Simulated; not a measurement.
# LiSn3Pd, a composed functional: a self-consistent calculation at fixed positions

Program: an electronic-structure code (development build), plane waves with its own PAW datasets. The cell is a known structure type with other elements put in, at an estimated volume. It was generated, and needn't be a real material.

## Input

Lengths are in Å, energies in eV and positions fractional. Keys for the starting density, mixing and convergence are left out.

```yaml
crystal:
  lattice:
    - [0.0, 4.590749, 0.0]
    - [4.590749, 0.0, 0.0]
    - [2.295374, 2.295374, -5.835933]
  atoms:
    - { symbol: Li, position: [0.626, 0.626, 0.748] }
    - { symbol: Sn, position: [0.752, 0.252, 0.496] }
    - { symbol: Sn, position: [0.252, 0.752, 0.496] }
    - { symbol: Pd, position: [0.0, 0.0, 0.0] }
    - { symbol: Sn, position: [0.391, 0.391, 0.218] }
kpoints:
  mp_grid: { grid: [4, 4, 3], shift: [0.5, 0.5, 0.5] }
magnetization:
  spin_polarized: false
scf:
  occupations: { method: methfessel_paxton, width: 0.2534 }
  lower_state_search: "off"
hamiltonian:
  pseudopotentials: { kind: paw }
  xc:
    exchange: { pbe: { weight: 1.0, kappa: 0.865, mu: 0.2452 } }
    correlation: lyp
basis:
  ecutwfc: 420
```

## Result

- Free energy: -25324.1546 eV per cell, -5064.8309 eV per atom (its zero depends on the PAW datasets)
- Energy extrapolated to zero smearing: -25324.1574 eV per cell
- Valence electrons: 63
- k-points at the start of the run: 16
- Spin: not polarised

Electrons near each atom are the smooth valence density's integral over a sphere (radii in Å: Li 1.40, Sn 1.40, Pd 1.40). The spheres may overlap, only waves up to 11 Å⁻¹ are summed, and the values aren't ionic charges.

| Atom | Electrons |
|---|---|
| Li 1 | 2.81 |
| Sn 2 | 12.31 |
| Sn 3 | 12.31 |
| Pd 4 | 16.95 |
| Sn 5 | 12.37 |

Long-wave Fourier components of the smooth valence density, as its integral over the cell times exp(-iG·r), in electrons:

| h k l | d, Å | Re | Im |
|---|---|---|---|
| 0 0 1 | 5.836 | -5.29 | -9.62 |
| 0 1 0 | 4.272 | 4.81 | -4.95 |
| 0 1 1 | 4.272 | 4.80 | 4.95 |
| 1 0 0 | 4.272 | 4.81 | -4.95 |
| 1 0 1 | 4.272 | 4.80 | 4.95 |
| 1 1 1 | 3.246 | 5.65 | 0.00 |
| 1 -1 0 | 3.246 | 5.66 | 0.00 |
| 0 1 2 | 2.968 | 16.7 | 5.92 |
| 1 0 2 | 2.968 | 16.7 | 5.92 |
| 0 1 -1 | 2.968 | 16.7 | -5.92 |
| 1 0 -1 | 2.968 | 16.7 | -5.92 |
| 0 0 2 | 2.918 | 18.3 | -2.40 |
| 1 1 0 | 2.837 | 28.2 | 5.46 |
| 1 1 2 | 2.837 | 28.2 | -5.46 |

This state isn't known to be the ground state.
